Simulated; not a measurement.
# HoI2, r2SCAN: a self-consistent calculation at fixed positions

Program: an electronic-structure code (development build), plane waves with its own PAW datasets. The system is an isolated atom, molecule or cluster in a periodic box.

## Input

Lengths are in Å, energies in eV and positions fractional. Keys for the starting density, mixing and convergence are left out.

```yaml
crystal:
  lattice:
    - [16.654103, 0.0, 0.0]
    - [0.0, 16.654103, 0.0]
    - [0.0, 0.0, 16.654103]
  atoms:
    - { symbol: Ho, position: [0.5, 0.5, 0.5] }
    - { symbol: I, position: [0.667808139, 0.5, 0.616413628] }
    - { symbol: I, position: [0.332191861, 0.5, 0.616413628] }
kpoints:
  mp_grid: { grid: [1, 1, 1], shift: [0.0, 0.0, 0.0] }
magnetization:
  spin_polarized: false
scf:
  occupations: { method: cold, width: 0.0923 }
  lower_state_search: standard
hamiltonian:
  pseudopotentials: { kind: paw }
  xc: r2scan
basis:
  ecutwfc: 500
```

## Result

- Free energy: -26384.6052 eV per cell, -8794.8684 eV per atom (its zero depends on the PAW datasets)
- Energy extrapolated to zero smearing: -26384.5750 eV per cell
- Valence electrons: 55
- k-points at the start of the run: 1
- Spin: not polarised

Electrons near each atom are the smooth valence density's integral over a sphere (radii in Å: Ho 1.40, I 1.40). The spheres may overlap, only waves up to 11 Å⁻¹ are summed, and the values aren't ionic charges.

| Atom | Electrons |
|---|---|
| Ho 1 | 18.79 |
| I 2 | 15.04 |
| I 3 | 15.04 |

Long-wave Fourier components of the smooth valence density, as its integral over the cell times exp(-iG·r), in electrons:

| h k l | d, Å | Re | Im |
|---|---|---|---|
| 0 0 1 | 16.654 | -45.2 | 22.9 |
| 0 1 0 | 16.654 | -54.0 | 0.00 |
| 1 0 0 | 16.654 | -36.7 | 0.00 |
| 0 1 1 | 11.776 | 44.4 | -22.4 |
| 0 1 -1 | 11.776 | 44.4 | 22.4 |
| 1 0 1 | 11.776 | 31.8 | -11.2 |
| 1 0 -1 | 11.776 | 31.8 | 11.2 |
| 1 1 0 | 11.776 | 36.0 | 0.00 |
| 1 -1 0 | 11.776 | 36.0 | 0.00 |
| 1 1 1 | 9.615 | -31.2 | 11.0 |
| 1 1 -1 | 9.615 | -31.2 | -11.0 |
| 1 -1 1 | 9.615 | -31.2 | 11.0 |
| 1 -1 -1 | 9.615 | -31.2 | -11.0 |
| 0 0 2 | 8.327 | 22.5 | -32.1 |

This state isn't known to be the ground state.
